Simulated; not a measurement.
# BrAgRu2HoSi2, a composed functional: a self-consistent calculation at fixed positions

Program: an electronic-structure code (development build), plane waves with its own PAW datasets. The cell is a stack of two films. It was generated, and needn't be a real material.

## Input

Lengths are in Å, energies in eV and positions fractional. Keys for the starting density, mixing and convergence are left out.

```yaml
crystal:
  lattice:
    - [4.025812, -0.014601, -0.011563]
    - [0.017601, -4.873902, 0.004278]
    - [-0.02004, -0.00615, 6.971317]
  atoms:
    - { symbol: Br, position: [0.747868, 0.6749, 0.155346] }
    - { symbol: Ag, position: [0.731379, 0.16585, 0.169313] }
    - { symbol: Ru, position: [0.467781, 0.521156, 0.847546] }
    - { symbol: Ru, position: [0.976059, 0.038025, 0.853276] }
    - { symbol: Ho, position: [0.958801, 0.519326, 0.558695] }
    - { symbol: Si, position: [0.469732, 0.043945, 0.709016] }
    - { symbol: Si, position: [0.464847, 0.023296, 0.420303] }
kpoints:
  mp_grid: { grid: [5, 4, 3], shift: [0.0, 0.0, 0.5] }
magnetization:
  spin_polarized: false
scf:
  occupations: { method: fermi_dirac }
  lower_state_search: "off"
hamiltonian:
  pseudopotentials: { kind: paw }
  xc: { exchange: slater, correlation: lyp }
basis:
  ecutwfc: 420
```

## Result

- Free energy: -33667.0836 eV per cell, -4809.5834 eV per atom (its zero depends on the PAW datasets)
- Energy extrapolated to zero smearing: -33666.6910 eV per cell
- Valence electrons: 87
- k-points at the start of the run: 31
- Spin: not polarised

Electrons near each atom are the smooth valence density's integral over a sphere (radii in Å: Br 1.40, Ag 1.40, Ru 1.40, Ho 1.40, Si 1.40). The spheres may overlap, only waves up to 11 Å⁻¹ are summed, and the values aren't ionic charges.

| Atom | Electrons |
|---|---|
| Br 1 | 6.29 |
| Ag 2 | 18.52 |
| Ru 3 | 14.99 |
| Ru 4 | 15.29 |
| Ho 5 | 18.97 |
| Si 6 | 4.26 |
| Si 7 | 3.74 |

Long-wave Fourier components of the smooth valence density, as its integral over the cell times exp(-iG·r), in electrons:

| h k l | d, Å | Re | Im |
|---|---|---|---|
| 0 0 1 | 6.971 | 7.52 | 11.7 |
| 0 1 0 | 4.874 | -6.69 | -9.87 |
| 1 0 0 | 4.026 | 9.91 | 21.6 |
| 0 1 1 | 3.998 | 7.81 | -16.6 |
| 0 1 -1 | 3.991 | 22.8 | 3.86 |
| 1 0 -1 | 3.495 | -26.2 | -0.65 |
| 0 0 2 | 3.486 | -4.98 | -3.90 |
| 1 0 1 | 3.478 | 2.03 | 10.9 |
| 1 1 0 | 3.115 | 11.4 | 4.33 |
| 1 -1 0 | 3.093 | -5.66 | 4.73 |
| 1 1 -1 | 2.847 | 21.1 | 1.42 |
| 1 1 1 | 2.840 | 33.3 | 7.49 |
| 0 1 2 | 2.838 | -16.6 | 11.1 |
| 1 -1 -1 | 2.833 | 18.0 | -6.36 |

This state isn't known to be the ground state.
